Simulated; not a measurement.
# Mg2Sb2Eu, a composed functional: a self-consistent calculation at fixed positions

Program: an electronic-structure code (development build), plane waves with its own PAW datasets. The cell is strained, with displaced atoms. It was generated, and needn't be a real material.

## Input

Lengths are in Å, energies in eV and positions fractional. Keys for the starting density, mixing and convergence are left out.

```yaml
crystal:
  lattice:
    - [4.719294, -0.020919, -0.011747]
    - [-2.377763, 4.076144, 0.006961]
    - [-0.019326, 0.002066, 7.780503]
  atoms:
    - { symbol: Mg, position: [0.39855, 0.707256, 0.642148] }
    - { symbol: Mg, position: [0.677941, 0.351772, 0.375998] }
    - { symbol: Sb, position: [0.684165, 0.285532, 0.717861] }
    - { symbol: Sb, position: [0.339449, 0.71228, 0.283652] }
    - { symbol: Eu, position: [0.987274, 0.988161, 0.988813] }
kpoints:
  mp_grid: { grid: [5, 5, 3], shift: [0.5, 0.5, 0.0] }
magnetization:
  spin_polarized: false
scf:
  occupations: { method: fermi_dirac }
  lower_state_search: standard
hamiltonian:
  pseudopotentials: { kind: paw }
  xc: { exchange: r2scan, correlation: pbe }
basis:
  ecutwfc: 500
```

## Result

- Free energy: -25625.5446 eV per cell, -5125.1089 eV per atom (its zero depends on the PAW datasets)
- Energy extrapolated to zero smearing: -25625.4654 eV per cell
- Valence electrons: 67
- k-points at the start of the run: 38
- Spin: not polarised

Electrons near each atom are the smooth valence density's integral over a sphere (radii in Å: Mg 1.40, Sb 1.40, Eu 1.40). The spheres may overlap, only waves up to 11 Å⁻¹ are summed, and the values aren't ionic charges.

| Atom | Electrons |
|---|---|
| Mg 1 | 9.04 |
| Mg 2 | 8.97 |
| Sb 3 | 13.37 |
| Sb 4 | 13.29 |
| Eu 5 | 14.64 |

Long-wave Fourier components of the smooth valence density, as its integral over the cell times exp(-iG·r), in electrons:

| h k l | d, Å | Re | Im |
|---|---|---|---|
| 0 0 1 | 7.780 | -2.89 | 1.78 |
| 1 -1 0 | 4.097 | -11.3 | 1.80 |
| 1 0 0 | 4.066 | -8.32 | 4.15 |
| 0 1 0 | 4.066 | 0.07 | 2.13 |
| 0 0 2 | 3.890 | -9.87 | 2.04 |
| 1 -1 -1 | 3.632 | 15.6 | 0.10 |
| 1 -1 1 | 3.619 | 21.5 | 0.11 |
| 1 0 -1 | 3.610 | 28.7 | -0.86 |
| 0 1 1 | 3.604 | 26.0 | 3.06 |
| 0 1 -1 | 3.603 | 6.88 | -2.05 |
| 1 0 1 | 3.598 | 9.71 | -1.53 |
| 1 -1 -2 | 2.828 | 13.3 | -3.10 |
| 1 0 -2 | 2.817 | 21.7 | -2.14 |
| 1 -1 2 | 2.815 | 29.0 | -1.49 |

This state isn't known to be the ground state.
